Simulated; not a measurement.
# Ir2B4, PBE with spin-orbit coupling: a self-consistent calculation at fixed positions

Program: an electronic-structure code (development build), plane waves with its own PAW datasets. The cell is a known structure type with other elements put in, at an estimated volume. It was generated, and needn't be a real material.

## Input

Lengths are in Å, energies in eV and positions fractional. Keys for the starting density, mixing and convergence are left out.

```yaml
crystal:
  lattice:
    - [4.32319655, 0.0, 0.0]
    - [0.0, 4.32319655, 0.0]
    - [0.0, 0.0, 3.02306708]
  atoms:
    - { symbol: Ir, position: [0.0, 0.0, 0.0], spin: 1, spin_axis: [0.0, 0.0, 1.0] }
    - { symbol: Ir, position: [0.5, 0.5, 0.5], spin: 1, spin_axis: [0.0, 0.0, 1.0] }
    - { symbol: B, position: [0.311, 0.311, 0.0] }
    - { symbol: B, position: [0.189, 0.811, 0.5] }
    - { symbol: B, position: [0.689, 0.689, 0.0] }
    - { symbol: B, position: [0.811, 0.189, 0.5] }
kpoints:
  mp_grid: { grid: [4, 4, 6], shift: [0.0, 0.0, 0.5] }
magnetization:
  noncollinear: true
  spin_orbit: true
scf:
  occupations: { method: fermi_dirac, width: 0.0595 }
hamiltonian:
  pseudopotentials: { kind: paw_fr }
  xc: pbe
basis:
  ecutwfc: 420
```

## Result

- Free energy: -24547.7385 eV per cell, -4091.2897 eV per atom (its zero depends on the PAW datasets)
- Energy extrapolated to zero smearing: -24547.7200 eV per cell
- Valence electrons: 46
- k-points at the start of the run: 18
- Spin: spinor wavefunctions, with every site's spin moment under 0.01 μB

Electrons near each atom are the smooth valence density's integral over a sphere (radii in Å: Ir 1.40, B 1.15). The spheres may overlap, only waves up to 11 Å⁻¹ are summed, and the values aren't ionic charges.

| Atom | Electrons |
|---|---|
| Ir 1 | 17.64 |
| Ir 2 | 17.64 |
| B 3 | 3.76 |
| B 4 | 3.76 |
| B 5 | 3.76 |
| B 6 | 3.76 |

Long-wave Fourier components of the smooth valence density, as its integral over the cell times exp(-iG·r), in electrons:

| h k l | d, Å | Re | Im |
|---|---|---|---|
| 1 1 0 | 3.057 | 21.1 | 0.00 |
| 1 -1 0 | 3.057 | 21.1 | 0.00 |
| 0 1 1 | 2.477 | 14.6 | 0.00 |
| 0 1 -1 | 2.477 | 14.6 | 0.00 |
| 1 0 1 | 2.477 | 14.6 | 0.00 |
| 1 0 -1 | 2.477 | 14.6 | 0.00 |
| 0 2 0 | 2.162 | 11.0 | 0.00 |
| 2 0 0 | 2.162 | 11.0 | 0.00 |
| 1 1 1 | 2.150 | -2.22 | 0.00 |
| 1 1 -1 | 2.150 | -2.22 | 0.00 |
| 1 -1 1 | 2.150 | 2.22 | 0.00 |
| 1 -1 -1 | 2.150 | 2.22 | 0.00 |
| 1 2 0 | 1.933 | 1.09 | 0.00 |
| 1 -2 0 | 1.933 | -1.09 | 0.00 |

This state isn't known to be the ground state.
